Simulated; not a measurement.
# Cr2F6, a composed functional: a self-consistent calculation at fixed positions

Program: an electronic-structure code (development build), plane waves with its own PAW datasets. The cell is strained, with displaced atoms. It was generated, and needn't be a real material.

## Input

Lengths are in Å, energies in eV and positions fractional. Keys for the starting density, mixing and convergence are left out.

```yaml
crystal:
  lattice:
    - [4.950037, -0.098525, -0.023937]
    - [-2.525188, 1.338706, 4.498492]
    - [2.560344, -4.154849, 0.063483]
  atoms:
    - { symbol: Cr, position: [0.963339, 0.959563, 0.009167] }
    - { symbol: Cr, position: [0.518322, 0.493224, 0.507915] }
    - { symbol: F, position: [0.898293, 0.786032, 0.299662] }
    - { symbol: F, position: [0.267488, 0.738476, 0.613468] }
    - { symbol: F, position: [0.647997, 0.695958, 0.784995] }
    - { symbol: F, position: [0.103218, 0.289092, 0.782403] }
    - { symbol: F, position: [0.782474, 0.215923, 0.348606] }
    - { symbol: F, position: [0.364986, 0.185526, 0.111353] }
kpoints:
  mp_grid: { grid: [5, 4, 5], shift: [0.0, 0.5, 0.0] }
magnetization:
  spin_polarized: false
scf:
  occupations: { method: fermi_dirac }
  lower_state_search: "off"
hamiltonian:
  pseudopotentials: { kind: paw }
  xc: { exchange: r2scan, correlation: pbe }
basis:
  ecutwfc: 500
```

## Result

- Free energy: -11622.7499 eV per cell, -1452.8437 eV per atom (its zero depends on the PAW datasets)
- Energy extrapolated to zero smearing: -11622.6215 eV per cell
- Valence electrons: 70
- k-points at the start of the run: 50
- Spin: not polarised

Electrons near each atom are the smooth valence density's integral over a sphere (radii in Å: Cr 1.40, F 0.96). The spheres may overlap, only waves up to 11 Å⁻¹ are summed, and the values aren't ionic charges.

| Atom | Electrons |
|---|---|
| Cr 1 | 14.42 |
| Cr 2 | 15.48 |
| F 3 | 6.83 |
| F 4 | 6.77 |
| F 5 | 6.99 |
| F 6 | 6.78 |
| F 7 | 6.82 |
| F 8 | 6.75 |

Long-wave Fourier components of the smooth valence density, as its integral over the cell times exp(-iG·r), in electrons:

| h k l | d, Å | Re | Im |
|---|---|---|---|
| 0 1 0 | 4.509 | 0.85 | 2.52 |
| 1 -1 1 | 4.099 | -3.05 | -0.04 |
| 0 0 1 | 3.965 | -2.79 | 1.10 |
| 1 0 0 | 3.947 | 2.49 | 3.66 |
| 1 0 1 | 3.654 | 23.7 | -5.29 |
| 1 -1 0 | 3.588 | 23.8 | -0.33 |
| 0 1 -1 | 3.452 | 25.8 | 4.32 |
| 0 1 1 | 2.657 | 11.6 | -10.9 |
| 1 -2 1 | 2.649 | 13.9 | -8.56 |
| 1 1 0 | 2.590 | 12.2 | 2.04 |
| 2 -1 1 | 2.473 | 0.33 | 1.56 |
| 1 -1 2 | 2.436 | 2.11 | -3.93 |
| 1 0 -1 | 2.353 | 5.33 | 1.06 |
| 1 1 1 | 2.302 | 0.73 | 0.51 |

This state isn't known to be the ground state.
